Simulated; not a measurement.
# Si2Ti5PB, PBE: a self-consistent calculation at fixed positions

Program: an electronic-structure code (development build), plane waves with its own PAW datasets. The cell is a crystal's, with a point defect. It was generated, and needn't be a real material.

## Input

Lengths are in Å, energies in eV and positions fractional. Keys for the starting density, mixing and convergence are left out.

```yaml
crystal:
  lattice:
    - [3.114397, 5.991013, -0.032571]
    - [-3.471689, 6.197296, -0.05509]
    - [0.011051, -0.024836, 3.330932]
  atoms:
    - { symbol: Si, position: [0.316689, 0.350037, 0.529254] }
    - { symbol: Si, position: [0.683438, 0.65458, 0.494888] }
    - { symbol: Ti, position: [0.582765, 0.41631, 0.982165] }
    - { symbol: P, position: [0.409206, 0.976254, 0.996194] }
    - { symbol: Ti, position: [0.994415, 0.605004, 0.9853] }
    - { symbol: Ti, position: [0.237452, 0.758246, 0.520467] }
    - { symbol: Ti, position: [0.754541, 0.017917, 0.504849] }
    - { symbol: Ti, position: [0.02245, 0.237264, 0.524709] }
    - { symbol: B, position: [0.994284, 0.997784, 0.030225] }
kpoints:
  mp_grid: { grid: [3, 3, 5], shift: [0.0, 0.0, 0.0] }
magnetization:
  spin_polarized: false
scf:
  occupations: { method: methfessel_paxton, width: 0.2448 }
  lower_state_search: "off"
hamiltonian:
  pseudopotentials: { kind: paw }
  xc: pbe
total_charge: 1
basis:
  ecutwfc: 420
```

## Result

- Free energy: -14697.3573 eV per cell, -1633.0397 eV per atom (its zero depends on the PAW datasets)
- Energy extrapolated to zero smearing: -14697.3591 eV per cell
- Valence electrons: 75
- k-points at the start of the run: 23
- Spin: not polarised

Electrons near each atom are the smooth valence density's integral over a sphere (radii in Å: Si 1.40, Ti 1.40, P 1.39, B 1.15). The spheres may overlap, only waves up to 11 Å⁻¹ are summed, and the values aren't ionic charges.

| Atom | Electrons |
|---|---|
| Si 1 | 3.57 |
| Si 2 | 3.52 |
| Ti 3 | 10.86 |
| P 4 | 4.32 |
| Ti 5 | 10.98 |
| Ti 6 | 11.05 |
| Ti 7 | 10.97 |
| Ti 8 | 10.93 |
| B 9 | 2.80 |

Long-wave Fourier components of the smooth valence density, as its integral over the cell times exp(-iG·r), in electrons:

| h k l | d, Å | Re | Im |
|---|---|---|---|
| 1 1 0 | 6.085 | 9.82 | 4.03 |
| 0 1 0 | 5.939 | -2.64 | 0.61 |
| 1 0 0 | 5.645 | 9.62 | 2.07 |
| 1 2 0 | 3.550 | -7.15 | 2.19 |
| 2 1 0 | 3.363 | -16.9 | -3.73 |
| 0 0 1 | 3.331 | -7.00 | 4.11 |
| 1 -1 0 | 3.289 | -6.39 | 1.79 |
| 2 2 0 | 3.042 | 3.32 | -1.50 |
| 0 2 0 | 2.969 | 0.50 | -2.19 |
| 1 1 -1 | 2.939 | -5.54 | 2.19 |
| 0 1 -1 | 2.921 | -16.0 | 2.98 |
| 1 1 1 | 2.904 | -4.91 | 3.70 |
| 0 1 1 | 2.890 | -15.1 | 0.56 |
| 1 0 -1 | 2.870 | -6.70 | 2.99 |

This state isn't known to be the ground state.
